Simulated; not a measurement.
# W2YCuHO7, LDA with spin-orbit coupling: a self-consistent calculation at fixed positions

Program: an electronic-structure code (development build), plane waves with its own PAW datasets. The cell is a crystal's, with a point defect. It was generated, and needn't be a real material.

## Input

Lengths are in Å, energies in eV and positions fractional. Keys for the starting density, mixing and convergence are left out.

```yaml
crystal:
  lattice:
    - [6.140578, -0.02984, 0.039365]
    - [-2.34512, 5.783813, -0.069034]
    - [-0.216555, -2.257101, 4.650981]
  atoms:
    - { symbol: W, position: [0.024492, 0.584157, 0.318153] }
    - { symbol: W, position: [0.378326, 0.56099, 0.883952] }
    - { symbol: "Y", position: [0.740511, 0.082051, 0.719502] }
    - { symbol: Cu, position: [0.194005, 0.096173, 0.133921] }
    - { symbol: H, position: [0.886303, 0.820136, 0.58643] }
    - { symbol: O, position: [0.782402, 0.357204, 0.092514] }
    - { symbol: O, position: [0.402459, 0.774811, 0.604423] }
    - { symbol: O, position: [0.253425, 0.444328, 0.13261] }
    - { symbol: O, position: [0.029995, 0.375711, 0.599822] }
    - { symbol: O, position: [0.253182, 0.815159, 0.22184] }
    - { symbol: O, position: [0.469166, 0.34552, 0.658037] }
    - { symbol: O, position: [0.691346, 0.8798, 0.111776] }
kpoints:
  mp_grid: { grid: [3, 4, 4], shift: [0.0, 0.5, 0.0] }
magnetization:
  noncollinear: true
  spin_orbit: true
scf:
  occupations: { method: fermi_dirac }
hamiltonian:
  pseudopotentials: { kind: paw_fr }
  xc: lda
total_charge: 2
basis:
  ecutwfc: 420
```

## Result

- Free energy: -34525.2304 eV per cell, -2877.1025 eV per atom (its zero depends on the PAW datasets)
- Energy extrapolated to zero smearing: -34525.1227 eV per cell
- Valence electrons: 99
- k-points at the start of the run: 24
- Spin: spinor wavefunctions, with every site's spin moment under 0.01 μB

Electrons near each atom are the smooth valence density's integral over a sphere (radii in Å: W 1.40, Y 1.40, Cu 1.40, H 0.66, O 0.95). The spheres may overlap, only waves up to 11 Å⁻¹ are summed, and the values aren't ionic charges.

| Atom | Electrons |
|---|---|
| W 1 | 13.50 |
| W 2 | 13.38 |
| Y 3 | 9.10 |
| Cu 4 | 17.89 |
| H 5 | 0.61 |
| O 6 | 6.06 |
| O 7 | 5.55 |
| O 8 | 5.82 |
| O 9 | 5.51 |
| O 10 | 5.66 |
| O 11 | 5.71 |
| O 12 | 5.42 |

Long-wave Fourier components of the smooth valence density, as its integral over the cell times exp(-iG·r), in electrons:

| h k l | d, Å | Re | Im |
|---|---|---|---|
| 1 0 0 | 5.542 | 3.34 | -22.2 |
| 0 1 0 | 5.169 | -6.10 | -3.69 |
| 1 -1 0 | 5.001 | -3.90 | 12.4 |
| 0 0 1 | 4.631 | 13.6 | -11.5 |
| 0 1 -1 | 4.619 | 1.03 | 0.00 |
| 1 0 -1 | 4.011 | 10.9 | 11.1 |
| 1 -1 1 | 3.878 | -2.75 | 1.45 |
| 1 1 -1 | 3.290 | 17.0 | -20.7 |
| 1 0 1 | 3.224 | -16.5 | -24.9 |
| 1 1 0 | 3.163 | 1.16 | -2.82 |
| 1 -1 -1 | 3.061 | 29.8 | -0.04 |
| 2 -1 0 | 3.047 | -14.0 | -21.5 |
| 1 -2 1 | 2.994 | 15.6 | -28.3 |
| 0 1 1 | 2.872 | 7.80 | -10.7 |

A later search on this cell and these settings reached a state 1.0 meV per atom lower, so the state above isn't the ground state.
